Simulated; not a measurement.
# Sr2F2Hg, r2SCAN: a self-consistent calculation at fixed positions

Program: an electronic-structure code (development build), plane waves with its own PAW datasets. The cell is a known structure type with other elements put in, then strained and with its atoms displaced. It was generated, and needn't be a real material.

## Input

Lengths are in Å, energies in eV and positions fractional. Keys for the starting density, mixing and convergence are left out.

```yaml
crystal:
  lattice:
    - [0.098535, 3.697789, 0.026777]
    - [3.797934, 0.098535, -0.001718]
    - [1.951581, 1.845989, -7.263019]
  atoms:
    - { symbol: Sr, position: [0.321862, 0.311404, 0.353675] }
    - { symbol: Sr, position: [0.675299, 0.690394, 0.647266] }
    - { symbol: F, position: [0.157465, 0.142465, 0.691451] }
    - { symbol: F, position: [0.836466, 0.854068, 0.30973] }
    - { symbol: Hg, position: [0.977273, 0.001358, 0.993809] }
kpoints:
  mp_grid: { grid: [5, 5, 3], shift: [0.5, 0.0, 0.5] }
magnetization:
  spin_polarized: false
scf:
  occupations: { method: fermi_dirac, width: 0.0387 }
  lower_state_search: "off"
hamiltonian:
  pseudopotentials: { kind: paw }
  xc: r2scan
basis:
  ecutwfc: 500
```

## Result

- Free energy: -22560.2149 eV per cell, -4512.0430 eV per atom (its zero depends on the PAW datasets)
- Energy extrapolated to zero smearing: -22560.2079 eV per cell
- Valence electrons: 54
- k-points at the start of the run: 38
- Spin: not polarised

Electrons near each atom are the smooth valence density's integral over a sphere (radii in Å: Sr 1.40, F 0.96, Hg 1.40). The spheres may overlap, only waves up to 11 Å⁻¹ are summed, and the values aren't ionic charges.

| Atom | Electrons |
|---|---|
| Sr 1 | 8.14 |
| Sr 2 | 8.14 |
| F 3 | 6.76 |
| F 4 | 6.75 |
| Hg 5 | 18.64 |

Long-wave Fourier components of the smooth valence density, as its integral over the cell times exp(-iG·r), in electrons:

| h k l | d, Å | Re | Im |
|---|---|---|---|
| 0 0 1 | 7.275 | 3.38 | 0.76 |
| 0 1 1 | 3.672 | 14.6 | 0.52 |
| 0 1 0 | 3.670 | 17.6 | -0.01 |
| 0 0 2 | 3.638 | 2.87 | 1.20 |
| 1 0 0 | 3.592 | 15.5 | 2.14 |
| 1 0 1 | 3.568 | 16.1 | 2.65 |
| 0 1 2 | 2.990 | 10.8 | 0.71 |
| 0 1 -1 | 2.986 | 10.8 | -0.76 |
| 1 0 -1 | 2.959 | 10.5 | 1.17 |
| 1 0 2 | 2.918 | 10.3 | 2.58 |
| 1 1 1 | 2.719 | 29.7 | 2.26 |
| 1 -1 0 | 2.580 | 28.2 | 1.83 |
| 1 1 0 | 2.555 | 2.29 | 1.34 |
| 1 1 2 | 2.539 | 2.57 | 2.17 |

This state isn't known to be the ground state.
